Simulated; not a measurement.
# F6CdGa, a composed functional: a self-consistent calculation at fixed positions

Program: an electronic-structure code (development build), plane waves with its own PAW datasets. The cell is a known structure type with other elements put in, then strained and with its atoms displaced. It was generated, and needn't be a real material.

## Input

Lengths are in Å, energies in eV and positions fractional. Keys for the starting density, mixing and convergence are left out.

```yaml
crystal:
  lattice:
    - [5.276255, 0.041581, 0.052571]
    - [-2.602117, 4.412508, -0.083972]
    - [0.023213, -3.015359, 4.857012]
  atoms:
    - { symbol: F, position: [0.410151, 0.223167, 0.241041] }
    - { symbol: F, position: [0.025753, 0.449998, 0.254106] }
    - { symbol: F, position: [0.808442, 0.842401, 0.245345] }
    - { symbol: F, position: [0.584179, 0.762113, 0.740462] }
    - { symbol: F, position: [0.996482, 0.570022, 0.756598] }
    - { symbol: F, position: [0.187536, 0.169323, 0.739549] }
    - { symbol: Cd, position: [0.496078, 0.005249, 0.507485] }
    - { symbol: Ga, position: [0.006536, 0.000158, 0.993859] }
kpoints:
  mp_grid: { grid: [4, 5, 4], shift: [0.5, 0.0, 0.5] }
magnetization:
  spin_polarized: false
scf:
  occupations: { method: fermi_dirac, width: 0.0212 }
  lower_state_search: "off"
hamiltonian:
  pseudopotentials: { kind: paw }
  xc: { exchange: rpbe, correlation: vwn5 }
basis:
  ecutwfc: 420
```

## Result

- Free energy: -17059.9377 eV per cell, -2132.4922 eV per atom (its zero depends on the PAW datasets)
- Energy extrapolated to zero smearing: -17059.9218 eV per cell
- Valence electrons: 75
- k-points at the start of the run: 40
- Spin: not polarised

Electrons near each atom are the smooth valence density's integral over a sphere (radii in Å: F 0.96, Cd 1.40, Ga 1.40). The spheres may overlap, only waves up to 11 Å⁻¹ are summed, and the values aren't ionic charges.

| Atom | Electrons |
|---|---|
| F 1 | 6.64 |
| F 2 | 6.65 |
| F 3 | 6.63 |
| F 4 | 6.63 |
| F 5 | 6.66 |
| F 6 | 6.64 |
| Cd 7 | 18.32 |
| Ga 8 | 12.28 |

Long-wave Fourier components of the smooth valence density, as its integral over the cell times exp(-iG·r), in electrons:

| h k l | d, Å | Re | Im |
|---|---|---|---|
| 0 0 1 | 4.817 | -6.05 | 1.16 |
| 1 0 0 | 4.359 | 0.76 | -1.83 |
| 0 1 -1 | 4.268 | 0.53 | 0.00 |
| 1 -1 0 | 4.261 | 0.71 | -0.79 |
| 1 -1 1 | 3.873 | 21.2 | -0.23 |
| 1 0 -1 | 3.853 | 21.2 | 0.40 |
| 0 1 0 | 3.735 | 21.3 | 0.05 |
| 1 0 1 | 2.839 | 25.0 | -0.04 |
| 0 1 -2 | 2.836 | 25.1 | 0.94 |
| 1 -1 -1 | 2.777 | 24.0 | -0.30 |
| 2 -1 0 | 2.638 | 5.83 | 1.20 |
| 1 1 -1 | 2.596 | 7.43 | 0.06 |
| 1 -2 1 | 2.560 | 8.19 | -0.71 |
| 1 -1 2 | 2.466 | -8.38 | -1.63 |

This state isn't known to be the ground state.
